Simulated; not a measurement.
# S2O8Be2, PBE: a self-consistent calculation at fixed positions

Program: an electronic-structure code (development build), plane waves with its own PAW datasets. The cell is a crystal's, with a point defect. It was generated, and needn't be a real material.

## Input

Lengths are in Å, energies in eV and positions fractional. Keys for the starting density, mixing and convergence are left out.

```yaml
crystal:
  lattice:
    - [-2.271022, 6.934426, 3.731133]
    - [4.681833, 0.07182, -0.04924]
    - [2.414661, 2.15569, -3.333542]
  atoms:
    - { symbol: S, position: [0.002046, 0.000209, 0.000356] }
    - { symbol: S, position: [0.501518, 0.000896, 0.499902] }
    - { symbol: O, position: [0.371004, 0.249485, 0.877887] }
    - { symbol: Be, position: [0.875584, 0.254454, 0.377651] }
    - { symbol: O, position: [0.181611, 0.005501, 0.923016] }
    - { symbol: O, position: [0.680866, 0.003967, 0.424364] }
    - { symbol: O, position: [0.497288, 0.108254, 0.755179] }
    - { symbol: O, position: [0.998102, 0.09647, 0.263912] }
    - { symbol: O, position: [0.447807, 0.25203, 0.189233] }
    - { symbol: O, position: [0.946394, 0.257965, 0.687886] }
    - { symbol: Be, position: [0.371516, 0.636965, 0.629039] }
    - { symbol: O, position: [0.87072, 0.640217, 0.12553] }
kpoints:
  mp_grid: { grid: [3, 5, 5], shift: [0.5, 0.5, 0.5] }
magnetization:
  spin_polarized: false
scf:
  occupations: { method: fermi_dirac }
  lower_state_search: "off"
hamiltonian:
  pseudopotentials: { kind: paw }
  xc: pbe
basis:
  ecutwfc: 420
```

## Result

- Free energy: -6513.2189 eV per cell, -542.7682 eV per atom (its zero depends on the PAW datasets)
- Energy extrapolated to zero smearing: -6513.1623 eV per cell
- Valence electrons: 64
- k-points at the start of the run: 38
- Spin: not polarised

Electrons near each atom are the smooth valence density's integral over a sphere (radii in Å: S 1.32, O 0.95, Be 1.31). The spheres may overlap, only waves up to 11 Å⁻¹ are summed, and the values aren't ionic charges.

| Atom | Electrons |
|---|---|
| S 1 | 9.51 |
| S 2 | 9.22 |
| O 3 | 5.74 |
| Be 4 | 4.93 |
| O 5 | 5.88 |
| O 6 | 5.91 |
| O 7 | 5.87 |
| O 8 | 5.93 |
| O 9 | 6.06 |
| O 10 | 6.09 |
| Be 11 | 3.65 |
| O 12 | 5.92 |

Long-wave Fourier components of the smooth valence density, as the integral over the cell of the density times exp(-iG·r), in electrons:

| h k l | d, Å | Re | Im |
|---|---|---|---|
| 1 0 0 | 7.868 | -0.01 | 0.17 |
| 0 1 1 | 4.002 | 3.07 | 1.08 |
| 2 0 0 | 3.934 | 17.7 | 10.3 |
| 0 0 1 | 3.915 | 5.32 | -0.02 |
| 1 -1 -1 | 3.897 | 14.7 | -12.0 |
| 1 -1 0 | 3.863 | 3.37 | -7.19 |
| 0 1 0 | 3.812 | 20.4 | -17.2 |
| 1 0 1 | 3.623 | 12.7 | -13.9 |
| 1 0 -1 | 3.398 | -1.33 | -4.22 |
| 1 1 1 | 3.309 | 5.43 | -3.02 |
| 2 -1 0 | 3.203 | -0.10 | 1.90 |
| 2 -1 -1 | 3.138 | 0.87 | 3.40 |
| 1 1 0 | 3.117 | -6.95 | 2.63 |
| 2 0 1 | 2.894 | -0.98 | 5.29 |

This state isn't known to be the ground state.
